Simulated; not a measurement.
# GeRh5, a composed functional: a self-consistent calculation at fixed positions

Program: an electronic-structure code (development build), plane waves with its own PAW datasets. The cell is a known structure type with other elements put in, at an estimated volume. It was generated, and needn't be a real material.

## Input

Lengths are in Å, energies in eV and positions fractional. Keys for the starting density, mixing and convergence are left out.

```yaml
crystal:
  lattice:
    - [4.888608, 0.0, 0.0]
    - [-2.444304, 4.233659, 0.0]
    - [0.0, 0.0, 4.073209]
  atoms:
    - { symbol: Ge, position: [0.0, 0.0, 0.0] }
    - { symbol: Rh, position: [0.5, 0.0, 0.5] }
    - { symbol: Rh, position: [0.5, 0.5, 0.5] }
    - { symbol: Rh, position: [0.0, 0.5, 0.5] }
    - { symbol: Rh, position: [0.3333, 0.6667, 0.0] }
    - { symbol: Rh, position: [0.6666, 0.3333, 0.0] }
kpoints:
  mp_grid: { grid: [4, 4, 5], shift: [0.0, 0.0, 0.5] }
magnetization:
  spin_polarized: false
scf:
  occupations: { method: fermi_dirac, width: 0.0828 }
  lower_state_search: "off"
hamiltonian:
  pseudopotentials: { kind: paw }
  xc:
    exchange: { pbe: { weight: 1.0, kappa: 0.454, mu: 0.1824 } }
    correlation: { pbe: { weight: 1.0, beta: 0.033 } }
basis:
  ecutwfc: 420
```

## Result

- Free energy: -36195.0822 eV per cell, -6032.5137 eV per atom (its zero depends on the PAW datasets)
- Energy extrapolated to zero smearing: -36195.0246 eV per cell
- Valence electrons: 99
- k-points at the start of the run: 21
- Spin: not polarised

Electrons near each atom are the smooth valence density's integral over a sphere (radii in Å: Ge 1.40, Rh 1.40). The spheres may overlap, only waves up to 11 Å⁻¹ are summed, and the values aren't ionic charges.

| Atom | Electrons |
|---|---|
| Ge 1 | 12.70 |
| Rh 2 | 16.98 |
| Rh 3 | 16.98 |
| Rh 4 | 16.98 |
| Rh 5 | 16.77 |
| Rh 6 | 16.77 |

Long-wave Fourier components of the smooth valence density, as its integral over the cell times exp(-iG·r), in electrons:

| h k l | d, Å | Re | Im |
|---|---|---|---|
| 0 1 0 | 4.234 | -15.3 | 0.00 |
| 1 0 0 | 4.234 | -15.3 | 0.00 |
| 1 -1 0 | 4.234 | -15.3 | 0.00 |
| 0 0 1 | 4.073 | -1.91 | 0.00 |
| 0 1 1 | 2.935 | 9.43 | 0.00 |
| 0 1 -1 | 2.935 | 9.43 | 0.00 |
| 1 0 1 | 2.935 | 9.42 | 0.00 |
| 1 0 -1 | 2.935 | 9.42 | 0.00 |
| 1 -1 1 | 2.935 | 9.42 | 0.00 |
| 1 -1 -1 | 2.935 | 9.42 | 0.00 |
| 1 1 0 | 2.444 | 17.0 | 0.01 |
| 1 -2 0 | 2.444 | 17.0 | 0.01 |
| 2 -1 0 | 2.444 | 17.0 | 0.01 |
| 0 2 0 | 2.117 | 22.1 | 0.00 |

This state isn't known to be the ground state.
